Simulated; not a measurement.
# N2C8Bi4Cu2, r2SCAN: a self-consistent calculation at fixed positions

Program: an electronic-structure code (development build), plane waves with its own PAW datasets. The cell is a known structure type with other elements put in, at an estimated volume. It was generated, and needn't be a real material.

## Input

Lengths are in Å, energies in eV and positions fractional. Keys for the starting density, mixing and convergence are left out.

```yaml
crystal:
  lattice:
    - [0.0, 6.66165263, 0.0]
    - [6.84138236, -3.33082681, 0.0]
    - [-2.02528219, 3.33082681, -7.9288892]
  atoms:
    - { symbol: "N", position: [0.8752, 0.8673, 0.1169] }
    - { symbol: "N", position: [0.1248, 0.1327, 0.8831] }
    - { symbol: C, position: [0.8544, 0.0025, 0.2937] }
    - { symbol: C, position: [0.1456, 0.9975, 0.7063] }
    - { symbol: C, position: [0.7609, 0.6536, 0.1318] }
    - { symbol: C, position: [0.2391, 0.3464, 0.8682] }
    - { symbol: C, position: [0.757, 0.8991, 0.0207] }
    - { symbol: C, position: [0.8786, 0.1009, 0.9793] }
    - { symbol: C, position: [0.243, 0.1009, 0.9793] }
    - { symbol: C, position: [0.1214, 0.8991, 0.0207] }
    - { symbol: Bi, position: [0.14941, 0.62488, 0.32606] }
    - { symbol: Bi, position: [0.85059, 0.37512, 0.67394] }
    - { symbol: Cu, position: [0.25464, 0.5, 0.5] }
    - { symbol: Cu, position: [0.74536, 0.5, 0.5] }
    - { symbol: Bi, position: [0.4556, 0.25361, 0.34241] }
    - { symbol: Bi, position: [0.5444, 0.74639, 0.65759] }
kpoints:
  mp_grid: { grid: [3, 3, 3], shift: [0.0, 0.5, 0.0] }
magnetization:
  spin_polarized: false
scf:
  occupations: { method: cold, width: 0.0462 }
  lower_state_search: "off"
hamiltonian:
  pseudopotentials: { kind: paw }
  xc: r2scan
basis:
  ecutwfc: 500
```

## Result

- Free energy: -65650.2718 eV per cell, -4103.1420 eV per atom (its zero depends on the PAW datasets)
- Energy extrapolated to zero smearing: -65650.2716 eV per cell
- Valence electrons: 140
- k-points at the start of the run: 10
- Spin: not polarised

Electrons near each atom are the smooth valence density's integral over a sphere (radii in Å: N 1.02, C 1.06, Bi 1.40, Cu 1.40). The spheres may overlap, only waves up to 11 Å⁻¹ are summed, and the values aren't ionic charges.

| Atom | Electrons |
|---|---|
| N 1 | 5.58 |
| N 2 | 5.58 |
| C 3 | 3.41 |
| C 4 | 3.41 |
| C 5 | 3.42 |
| C 6 | 3.42 |
| C 7 | 3.96 |
| C 8 | 3.96 |
| C 9 | 3.96 |
| C 10 | 3.96 |
| Bi 11 | 12.75 |
| Bi 12 | 12.75 |
| Cu 13 | 18.88 |
| Cu 14 | 18.88 |
| Bi 15 | 12.74 |
| Bi 16 | 12.74 |

Long-wave Fourier components of the smooth valence density, as the integral over the cell of the density times exp(-iG·r), in electrons:

| h k l | d, Å | Re | Im |
|---|---|---|---|
| 0 0 1 | 7.929 | -38.8 | 0.00 |
| 0 1 0 | 6.629 | -33.9 | 0.00 |
| 0 1 -1 | 5.847 | 49.8 | 0.00 |
| 1 0 0 | 5.788 | 5.81 | 0.00 |
| 1 -1 1 | 5.788 | 5.81 | 0.00 |
| 1 0 1 | 5.380 | 7.47 | 0.00 |
| 1 -1 0 | 5.380 | 7.47 | 0.00 |
| 0 1 1 | 4.560 | 54.6 | 0.00 |
| 1 0 -1 | 4.190 | 20.7 | 0.00 |
| 1 -1 2 | 4.190 | 20.7 | 0.00 |
| 0 0 2 | 3.964 | 19.6 | 0.00 |
| 0 1 -2 | 3.848 | -37.3 | 0.00 |
| 1 1 0 | 3.762 | -0.11 | 0.00 |
| 1 -2 1 | 3.762 | -0.11 | 0.00 |

This state isn't known to be the ground state.
